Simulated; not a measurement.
# O5Li5Pb, PBE with spin-orbit coupling: a self-consistent calculation at fixed positions

Program: an electronic-structure code (development build), plane waves with its own PAW datasets. The cell is a known structure type with other elements put in, at an estimated volume. It was generated, and needn't be a real material.

## Input

Lengths are in Å, energies in eV and positions fractional. Keys for the starting density, mixing and convergence are left out.

```yaml
crystal:
  lattice:
    - [0.0, 4.099492, 0.0]
    - [4.923739, -2.049746, 0.0]
    - [1.95896, 0.0, -5.534986]
  atoms:
    - { symbol: O, position: [0.501, 0.002, 0.929] }
    - { symbol: O, position: [0.833, 0.666, 0.307] }
    - { symbol: Li, position: [0.287, 0.574, 0.337] }
    - { symbol: Pb, position: [0.0, 0.0, 0.0] }
    - { symbol: Li, position: [0.717, 0.434, 0.655] }
    - { symbol: O, position: [0.154, 0.308, 0.664] }
    - { symbol: Li, position: [0.989, 0.978, 0.457] }
    - { symbol: Li, position: [0.67, 0.34, 0.148] }
    - { symbol: O, position: [0.849, 0.698, 0.809] }
    - { symbol: O, position: [0.139, 0.278, 0.162] }
    - { symbol: Li, position: [0.293, 0.586, 0.862] }
kpoints:
  mp_grid: { grid: [5, 4, 3], shift: [0.0, 0.0, 0.0] }
magnetization:
  noncollinear: true
  spin_orbit: true
scf:
  occupations: { method: gaussian, width: 0.0197 }
hamiltonian:
  pseudopotentials: { kind: paw_fr }
  xc: pbe
basis:
  ecutwfc: 420
```

## Result

- Free energy: -15807.6916 eV per cell, -1437.0629 eV per atom (its zero depends on the PAW datasets)
- Energy extrapolated to zero smearing: -15807.6904 eV per cell
- Valence electrons: 59
- k-points at the start of the run: 31
- Spin: spinor wavefunctions, with every site's spin moment under 0.01 μB

Electrons near each atom are the smooth valence density's integral over a sphere (radii in Å: O 0.95, Li 1.40, Pb 1.40). The spheres may overlap, only waves up to 11 Å⁻¹ are summed, and the values aren't ionic charges.

| Atom | Electrons |
|---|---|
| O 1 | 5.67 |
| O 2 | 5.71 |
| Li 3 | 3.37 |
| Pb 4 | 12.89 |
| Li 5 | 3.75 |
| O 6 | 5.64 |
| Li 7 | 3.50 |
| Li 8 | 3.19 |
| O 9 | 5.65 |
| O 10 | 5.81 |
| Li 11 | 3.56 |

Long-wave Fourier components of the smooth valence density, as its integral over the cell times exp(-iG·r), in electrons:

| h k l | d, Å | Re | Im |
|---|---|---|---|
| 0 0 1 | 5.535 | 14.4 | 1.73 |
| 0 1 0 | 4.642 | 3.03 | -0.98 |
| 0 1 1 | 4.340 | 12.4 | 0.61 |
| 1 0 0 | 3.750 | 15.3 | 0.49 |
| 1 -1 0 | 3.750 | 15.3 | -0.49 |
| 1 0 1 | 3.319 | 1.87 | -2.56 |
| 1 -1 -1 | 3.319 | 1.87 | 2.56 |
| 0 1 -1 | 3.086 | 12.0 | -1.78 |
| 1 0 -1 | 2.927 | 1.19 | 1.72 |
| 1 -1 1 | 2.927 | 1.19 | -1.72 |
| 0 1 2 | 2.828 | 0.25 | 1.68 |
| 0 0 2 | 2.768 | -1.68 | 2.21 |
| 1 1 1 | 2.519 | 1.13 | -2.50 |
| 1 -2 -1 | 2.519 | 1.13 | 2.50 |

A later search on this cell and these settings reached a state 3.6 meV per atom lower, so the state above isn't the ground state.
